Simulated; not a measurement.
# V2B2, r2SCAN0: a self-consistent calculation at fixed positions

Program: an electronic-structure code (development build), plane waves with its own PAW datasets. The cell matches entry 2107291 of the Crystallography Open Database, at 0.980 times its volume per atom.

## Input

Lengths are in Å, energies in eV and positions fractional. Keys for the starting density, mixing and convergence are left out.

```yaml
crystal:
  lattice:
    - [3.040889, 0.0, 0.0]
    - [1.520444, -3.997523, 0.0]
    - [0.0, 0.0, -2.953186]
  atoms:
    - { symbol: V, position: [0.1475, 0.705, 0.75] }
    - { symbol: V, position: [0.8525, 0.295, 0.25] }
    - { symbol: B, position: [0.43757, 0.12486, 0.75] }
    - { symbol: B, position: [0.56243, 0.87514, 0.25] }
kpoints:
  mp_grid: { grid: [4, 3, 4], shift: [0, 0, 0] }
magnetization:
  spin_polarized: false
scf:
  occupations: { method: fermi_dirac, width: 0.0133 }
hamiltonian:
  pseudopotentials: { kind: paw }
  xc: r2scan0
basis:
  ecutwfc: 500
```

## Result

The hybrid ran on the mesh above. Its free energy and density were then corrected to a 6×5×6 mesh, by adding the change that an r2SCAN run showed between the two meshes.

- Free energy: -6146.6224 eV per cell, -1536.6556 eV per atom (its zero depends on the PAW datasets)
- Valence electrons: 32
- k-points at the start of the run: 21
- Spin: not polarised

Electrons near each atom are the smooth valence density's integral over a sphere (radii in Å: V 1.40, B 1.15). The spheres may overlap, only waves up to 11 Å⁻¹ are summed, and the values aren't ionic charges.

| Atom | Electrons |
|---|---|
| V 1 | 12.85 |
| V 2 | 12.85 |
| B 3 | 3.42 |
| B 4 | 3.42 |

Long-wave Fourier components of the smooth valence density, as its integral over the cell times exp(-iG·r), in electrons:

| h k l | d, Å | Re | Im |
|---|---|---|---|
| 0 1 0 | 3.998 | -2.80 | 0.00 |
| 1 1 0 | 2.842 | 7.21 | 0.00 |
| 1 0 0 | 2.842 | 7.20 | 0.00 |
| 0 1 1 | 2.375 | -11.7 | 0.00 |
| 0 1 -1 | 2.375 | 11.7 | 0.00 |
| 1 1 1 | 2.048 | -9.61 | 0.00 |
| 1 1 -1 | 2.048 | 9.61 | 0.00 |
| 1 0 1 | 2.048 | 9.61 | 0.00 |
| 1 0 -1 | 2.048 | -9.61 | 0.00 |
| 1 2 0 | 2.004 | -10.8 | 0.00 |
| 1 -1 0 | 2.004 | -10.8 | 0.00 |
| 0 2 0 | 1.999 | -9.40 | 0.00 |
| 1 2 1 | 1.658 | -3.40 | 0.00 |
| 1 2 -1 | 1.658 | 3.40 | 0.00 |

This state isn't known to be the ground state.
